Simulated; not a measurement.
# Fe2BaP2Br, PBE: a self-consistent calculation at fixed positions

Program: an electronic-structure code (development build), plane waves with its own PAW datasets. The cell is a crystal's, with a point defect. It was generated, and needn't be a real material.

## Input

Lengths are in Å, energies in eV and positions fractional. Keys for the starting density, mixing and convergence are left out.

```yaml
crystal:
  lattice:
    - [-0.038112, 4.211691, -0.01204]
    - [4.199992, -0.038112, -0.039238]
    - [2.144507, 2.106295, -6.755639]
  atoms:
    - { symbol: Fe, position: [0.75813, 0.250753, 0.494475] }
    - { symbol: Fe, position: [0.253312, 0.758764, 0.503625] }
    - { symbol: Ba, position: [0.975057, 0.992269, 0.004244] }
    - { symbol: P, position: [0.344221, 0.379982, 0.301697] }
    - { symbol: P, position: [0.653364, 0.647309, 0.69916] }
    - { symbol: Br, position: [0.177928, 0.176337, 0.58021] }
kpoints:
  mp_grid: { grid: [5, 5, 3], shift: [0.0, 0.5, 0.5] }
magnetization:
  spin_polarized: false
scf:
  occupations: { method: fermi_dirac }
  lower_state_search: "off"
hamiltonian:
  pseudopotentials: { kind: paw }
  xc: pbe
basis:
  ecutwfc: 420
```

## Result

- Free energy: -19199.9863 eV per cell, -3199.9977 eV per atom (its zero depends on the PAW datasets)
- Energy extrapolated to zero smearing: -19199.8978 eV per cell
- Valence electrons: 59
- k-points at the start of the run: 38
- Spin: not polarised

Electrons near each atom are the smooth valence density's integral over a sphere (radii in Å: Fe 1.40, Ba 1.40, P 1.39, Br 1.40). The spheres may overlap, only waves up to 11 Å⁻¹ are summed, and the values aren't ionic charges.

| Atom | Electrons |
|---|---|
| Fe 1 | 16.34 |
| Fe 2 | 16.42 |
| Ba 3 | 7.38 |
| P 4 | 5.29 |
| P 5 | 4.49 |
| Br 6 | 7.74 |

Long-wave Fourier components of the smooth valence density, as its integral over the cell times exp(-iG·r), in electrons:

| h k l | d, Å | Re | Im |
|---|---|---|---|
| 0 0 1 | 6.729 | -29.6 | 2.45 |
| 0 1 1 | 4.030 | 1.10 | 4.45 |
| 1 0 1 | 4.026 | 2.24 | 4.72 |
| 1 0 0 | 4.012 | 4.09 | -2.86 |
| 0 1 0 | 3.987 | 3.85 | -3.03 |
| 0 0 2 | 3.365 | 26.4 | -2.71 |
| 0 1 2 | 3.095 | 7.70 | -2.84 |
| 1 0 2 | 3.079 | 4.54 | -2.01 |
| 1 0 -1 | 3.061 | 3.58 | 2.34 |
| 0 1 -1 | 3.037 | 4.48 | 1.54 |
| 1 -1 0 | 3.001 | -13.4 | 0.82 |
| 1 1 1 | 2.947 | -13.7 | 2.79 |
| 1 -1 -1 | 2.750 | 21.4 | -1.05 |
| 1 -1 1 | 2.731 | 22.1 | 1.23 |

This state isn't known to be the ground state.
